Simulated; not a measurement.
# Ca4As2, r2SCAN0: a self-consistent calculation at fixed positions

Program: an electronic-structure code (development build), plane waves with its own PAW datasets. The cell is strained, with displaced atoms. It was generated, and needn't be a real material.

## Input

Lengths are in Å, energies in eV and positions fractional. Keys for the starting density, mixing and convergence are left out.

```yaml
crystal:
  lattice:
    - [-0.034236, 4.677126, 0.024466]
    - [4.693543, -0.034236, -0.046048]
    - [2.407029, 2.280333, -7.776692]
  atoms:
    - { symbol: Ca, position: [0.456738, 0.963204, 0.021136] }
    - { symbol: Ca, position: [0.030478, 0.500016, 0.001589] }
    - { symbol: Ca, position: [0.287432, 0.314175, 0.347346] }
    - { symbol: Ca, position: [0.676553, 0.669294, 0.659678] }
    - { symbol: As, position: [0.124377, 0.126411, 0.748143] }
    - { symbol: As, position: [0.869184, 0.837138, 0.288633] }
kpoints:
  mp_grid: { grid: [3, 3, 1], shift: [0, 0, 0] }
magnetization:
  spin_polarized: false
scf:
  occupations: { method: fermi_dirac }
hamiltonian:
  pseudopotentials: { kind: paw }
  xc: r2scan0
basis:
  ecutwfc: 500
```

## Result

The hybrid ran on the mesh above. Its free energy and density were then corrected to a 4×4×3 mesh, by adding the change that an r2SCAN run showed between the two meshes.

- Free energy: -17019.8280 eV per cell, -2836.6380 eV per atom (its zero depends on the PAW datasets)
- Valence electrons: 70
- k-points at the start of the run: 5
- Spin: not polarised

Electrons near each atom are the smooth valence density's integral over a sphere (radii in Å: Ca 1.40, As 1.40). The spheres may overlap, only waves up to 11 Å⁻¹ are summed, and the values aren't ionic charges.

| Atom | Electrons |
|---|---|
| Ca 1 | 8.46 |
| Ca 2 | 8.45 |
| Ca 3 | 8.33 |
| Ca 4 | 8.31 |
| As 5 | 14.09 |
| As 6 | 14.11 |

Long-wave Fourier components of the smooth valence density, as its integral over the cell times exp(-iG·r), in electrons:

| h k l | d, Å | Re | Im |
|---|---|---|---|
| 0 0 1 | 7.764 | 4.38 | -0.64 |
| 0 1 1 | 4.516 | 10.2 | 0.55 |
| 1 0 0 | 4.491 | 12.5 | -3.57 |
| 0 1 0 | 4.468 | 8.56 | 3.07 |
| 1 0 1 | 4.465 | 6.75 | -4.73 |
| 0 0 2 | 3.882 | -13.9 | 3.52 |
| 0 1 2 | 3.511 | -5.39 | 2.10 |
| 1 0 -1 | 3.488 | -5.51 | -4.37 |
| 1 0 2 | 3.452 | -6.53 | 3.54 |
| 0 1 -1 | 3.443 | -6.92 | -1.37 |
| 1 -1 0 | 3.337 | 21.7 | -0.46 |
| 1 1 1 | 3.289 | 21.9 | 1.11 |
| 1 -1 -1 | 3.090 | -18.8 | -0.58 |
| 1 -1 1 | 3.042 | -20.8 | 2.38 |

This state isn't known to be the ground state.
